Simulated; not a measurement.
# NdInTl2, a composed functional: a self-consistent calculation at fixed positions

Program: an electronic-structure code (development build), plane waves with its own PAW datasets. The cell is a known structure type with other elements put in, then strained and with its atoms displaced. It was generated, and needn't be a real material.

## Input

Lengths are in Å, energies in eV and positions fractional. Keys for the starting density, mixing and convergence are left out.

```yaml
crystal:
  lattice:
    - [0.017541, 3.565194, 3.545412]
    - [3.677063, -0.093392, 3.656345]
    - [3.575634, 3.574697, 0.008037]
  atoms:
    - { symbol: Nd, position: [0.543256, 0.439571, 0.54904] }
    - { symbol: In, position: [0.974318, 0.993317, 0.944251] }
    - { symbol: Tl, position: [0.277811, 0.272294, 0.214381] }
    - { symbol: Tl, position: [0.819671, 0.77753, 0.704232] }
kpoints:
  mp_grid: { grid: [5, 4, 4], shift: [0.0, 0.5, 0.0] }
magnetization:
  spin_polarized: false
scf:
  occupations: { method: fermi_dirac }
  lower_state_search: standard
hamiltonian:
  pseudopotentials: { kind: paw }
  xc: { exchange: r2scan, correlation: pbe }
basis:
  ecutwfc: 500
```

## Result

- Free energy: -35865.6960 eV per cell, -8966.4240 eV per atom (its zero depends on the PAW datasets)
- Energy extrapolated to zero smearing: -35865.5372 eV per cell
- Valence electrons: 53
- k-points at the start of the run: 40
- Spin: not polarised

Electrons near each atom are the smooth valence density's integral over a sphere (radii in Å: Nd 1.40, In 1.40, Tl 1.40). The spheres may overlap, only waves up to 11 Å⁻¹ are summed, and the values aren't ionic charges.

| Atom | Electrons |
|---|---|
| Nd 1 | 11.77 |
| In 2 | 11.62 |
| Tl 3 | 11.55 |
| Tl 4 | 11.58 |

Long-wave Fourier components of the smooth valence density, as its integral over the cell times exp(-iG·r), in electrons:

| h k l | d, Å | Re | Im |
|---|---|---|---|
| 0 1 0 | 4.287 | 1.36 | -3.18 |
| 1 1 1 | 4.142 | -2.82 | 7.25 |
| 0 0 1 | 4.129 | -0.21 | 5.96 |
| 1 0 0 | 4.114 | 2.97 | 3.22 |
| 0 1 1 | 3.615 | -0.34 | 2.26 |
| 1 0 1 | 3.615 | -2.16 | 0.60 |
| 1 1 0 | 3.594 | 1.90 | 9.93 |
| 1 2 1 | 2.591 | 21.4 | 0.58 |
| 1 -1 0 | 2.586 | 22.0 | -4.13 |
| 0 1 -1 | 2.585 | 20.8 | -3.22 |
| 1 1 2 | 2.528 | 19.5 | 3.05 |
| 2 1 1 | 2.514 | 18.6 | -3.42 |
| 1 0 -1 | 2.509 | 20.5 | -6.81 |
| 0 2 1 | 2.218 | 1.25 | 0.56 |

This state isn't known to be the ground state.
